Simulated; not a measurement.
# RhMn3N, HSE06: a self-consistent calculation at fixed positions

Program: an electronic-structure code (development build), plane waves with its own PAW datasets. The cell is a known structure type with other elements put in, then strained and with its atoms displaced. It was generated, and needn't be a real material.

## Input

Lengths are in Å, energies in eV and positions fractional. Keys for the starting density, mixing and convergence are left out.

```yaml
crystal:
  lattice:
    - [3.973041, -0.04508, -0.001273]
    - [-0.04508, 3.914658, -0.013539]
    - [-0.001273, -0.013539, 3.905028]
  atoms:
    - { symbol: Rh, position: [0.987629, 0.010142, 0.985779], spin: 1.0 }
    - { symbol: Mn, position: [0.993524, 0.493379, 0.500603], spin: 4.5 }
    - { symbol: Mn, position: [0.505209, 0.001132, 0.511334], spin: 4.5 }
    - { symbol: Mn, position: [0.500354, 0.511, 0.983608], spin: 4.5 }
    - { symbol: "N", position: [0.504602, 0.507096, 0.507135] }
kpoints:
  mp_grid: { grid: [3, 3, 3], shift: [0, 0, 0] }
magnetization:
  spin_polarized: true
scf:
  occupations: { method: fermi_dirac }
hamiltonian:
  pseudopotentials: { kind: paw }
  xc: hse06
basis:
  ecutwfc: 420
```

## Result

The hybrid ran on the mesh above. Its free energy and density were then corrected to a 5×5×5 mesh, by adding the change that a PBE run showed between the two meshes.

- Free energy: -18484.4329 eV per cell, -3696.8866 eV per atom (its zero depends on the PAW datasets)
- Valence electrons: 67
- k-points at the start of the run: 14
- Spin: collinear
- Total spin moment of the cell: about 4.8 μB

Electrons near each atom are the smooth valence density's integral over a sphere (radii in Å: Rh 1.40, Mn 1.40, N 1.02). The spheres may overlap, only waves up to 11 Å⁻¹ are summed, and the values aren't ionic charges. The spin moments are the program's own, from other spheres that don't overlap.

| Atom | Electrons | Spin moment, μB |
|---|---|---|
| Rh 1 | 16.38 | 0.63 |
| Mn 2 | 14.74 | 3.51 |
| Mn 3 | 14.83 | 3.47 |
| Mn 4 | 14.88 | -3.20 |
| N 5 | 5.26 | -0.04 |

Long-wave Fourier components of the smooth valence density, as its integral over the cell times exp(-iG·r), in electrons:

| h k l | d, Å | Re | Im |
|---|---|---|---|
| 1 0 0 | 3.972 | -2.95 | 2.04 |
| 0 1 0 | 3.914 | -2.89 | -0.41 |
| 0 0 1 | 3.905 | -2.95 | 3.47 |
| 1 -1 0 | 2.820 | 3.29 | 2.43 |
| 1 0 -1 | 2.786 | 3.47 | 0.91 |
| 1 0 1 | 2.784 | 3.26 | -0.95 |
| 0 1 -1 | 2.774 | 3.42 | -0.03 |
| 1 1 0 | 2.757 | 3.31 | -1.22 |
| 0 1 1 | 2.755 | 3.36 | 0.78 |
| 1 -1 1 | 2.291 | 30.6 | 2.51 |
| 1 -1 -1 | 2.281 | 30.8 | 0.36 |
| 1 1 -1 | 2.258 | 30.4 | -0.99 |
| 1 1 1 | 2.246 | 30.3 | 1.12 |
| 2 0 0 | 1.986 | 30.9 | 0.99 |

This state isn't known to be the ground state.
